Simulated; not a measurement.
# CY2, a composed functional: a self-consistent calculation at fixed positions

Program: an electronic-structure code (development build), plane waves with its own PAW datasets. The cell matches entry 1531888 of the Crystallography Open Database, at 1.047 times its volume per atom.

## Input

Lengths are in Å, energies in eV and positions fractional. Keys for the starting density, mixing and convergence are left out.

```yaml
crystal:
  lattice:
    - [1.84030999, 1.06250228, 6.0801449]
    - [-1.84030999, 1.06250228, 6.0801449]
    - [0.0, -2.12500455, 6.0801449]
  atoms:
    - { symbol: C, position: [0.0, 0.0, 0.0] }
    - { symbol: "Y", position: [0.25793, 0.25793, 0.25793] }
    - { symbol: "Y", position: [0.74207, 0.74207, 0.74207] }
kpoints:
  mp_grid: { grid: [6, 6, 6], shift: [0.5, 0.5, 0.5] }
magnetization:
  spin_polarized: false
scf:
  occupations: { method: fermi_dirac, width: 0.046 }
  lower_state_search: "off"
hamiltonian:
  pseudopotentials: { kind: paw }
  xc:
    exchange: { pbe: { weight: 1.0, kappa: 1.063, mu: 0.1924 } }
    correlation: pbe
basis:
  ecutwfc: 420
```

## Result

- Free energy: -7920.0773 eV per cell, -2640.0258 eV per atom (its zero depends on the PAW datasets)
- Energy extrapolated to zero smearing: -7920.0689 eV per cell
- Valence electrons: 26
- k-points at the start of the run: 28
- Spin: not polarised

Electrons near each atom are the smooth valence density's integral over a sphere (radii in Å: C 1.06, Y 1.40). The spheres may overlap, only waves up to 11 Å⁻¹ are summed, and the values aren't ionic charges.

| Atom | Electrons |
|---|---|
| C 1 | 3.62 |
| Y 2 | 8.87 |
| Y 3 | 8.87 |

Long-wave Fourier components of the smooth valence density, as its integral over the cell times exp(-iG·r), in electrons:

| h k l | d, Å | Re | Im |
|---|---|---|---|
| 1 1 1 | 6.080 | 6.33 | 0.00 |
| 0 0 1 | 3.140 | 2.01 | 0.00 |
| 0 1 0 | 3.140 | 2.01 | 0.00 |
| 1 0 0 | 3.140 | 2.01 | 0.00 |
| 2 2 2 | 3.040 | -7.51 | 0.00 |
| 0 1 1 | 3.009 | -7.96 | 0.00 |
| 1 0 1 | 3.009 | -7.96 | 0.00 |
| 1 1 0 | 3.009 | -7.96 | 0.00 |
| 1 1 2 | 2.612 | 10.8 | 0.00 |
| 1 2 1 | 2.612 | 10.8 | 0.00 |
| 2 1 1 | 2.612 | 10.8 | 0.00 |
| 1 2 2 | 2.400 | -0.31 | 0.00 |
| 2 1 2 | 2.400 | -0.31 | 0.00 |
| 2 2 1 | 2.400 | -0.31 | 0.00 |

This state isn't known to be the ground state.
